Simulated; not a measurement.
# BiN2Th2, RPBE: a self-consistent calculation at fixed positions

Program: an electronic-structure code (development build), plane waves with its own PAW datasets. The cell matches entry 2106253 of the Crystallography Open Database, at 1.038 times its volume per atom.

## Input

Lengths are in Å, energies in eV and positions fractional. Keys for the starting density, mixing and convergence are left out.

```yaml
crystal:
  lattice:
    - [0.0, 4.126456, 0.0]
    - [4.126456, 0.0, 0.0]
    - [2.063228, 2.063228, -6.895992]
  atoms:
    - { symbol: Bi, position: [0.0, 0.0, 0.0] }
    - { symbol: "N", position: [0.25, 0.75, 0.5] }
    - { symbol: "N", position: [0.75, 0.25, 0.5] }
    - { symbol: Th, position: [0.344, 0.344, 0.312] }
    - { symbol: Th, position: [0.656, 0.656, 0.688] }
kpoints:
  mp_grid: { grid: [5, 5, 3], shift: [0.5, 0.5, 0.5] }
magnetization:
  spin_polarized: false
scf:
  occupations: { method: fermi_dirac }
  lower_state_search: "off"
hamiltonian:
  pseudopotentials: { kind: paw }
  xc: rpbe
basis:
  ecutwfc: 420
```

## Result

- Free energy: -39693.4944 eV per cell, -7938.6989 eV per atom (its zero depends on the PAW datasets)
- Energy extrapolated to zero smearing: -39693.4370 eV per cell
- Valence electrons: 49
- k-points at the start of the run: 24
- Spin: not polarised

Electrons near each atom are the smooth valence density's integral over a sphere (radii in Å: Bi 1.40, N 1.02, Th 1.40). The spheres may overlap, only waves up to 11 Å⁻¹ are summed, and the values aren't ionic charges.

| Atom | Electrons |
|---|---|
| Bi 1 | 12.91 |
| N 2 | 4.85 |
| N 3 | 4.85 |
| Th 4 | 8.58 |
| Th 5 | 8.58 |

Long-wave Fourier components of the smooth valence density, as its integral over the cell times exp(-iG·r), in electrons:

| h k l | d, Å | Re | Im |
|---|---|---|---|
| 0 0 1 | 6.896 | -3.67 | 0.00 |
| 0 1 0 | 3.953 | 3.56 | 0.00 |
| 0 1 1 | 3.953 | 3.56 | 0.00 |
| 1 0 0 | 3.953 | 3.56 | 0.00 |
| 1 0 1 | 3.953 | 3.56 | 0.00 |
| 0 0 2 | 3.448 | 9.88 | 0.00 |
| 0 1 2 | 3.071 | 16.0 | 0.00 |
| 0 1 -1 | 3.071 | 16.0 | 0.00 |
| 1 0 2 | 3.071 | 16.0 | 0.00 |
| 1 0 -1 | 3.071 | 16.0 | 0.00 |
| 1 1 1 | 2.918 | 8.06 | 0.00 |
| 1 -1 0 | 2.918 | 8.06 | 0.00 |
| 1 1 0 | 2.687 | 10.9 | 0.00 |
| 1 1 2 | 2.687 | 10.9 | 0.00 |

This state isn't known to be the ground state.
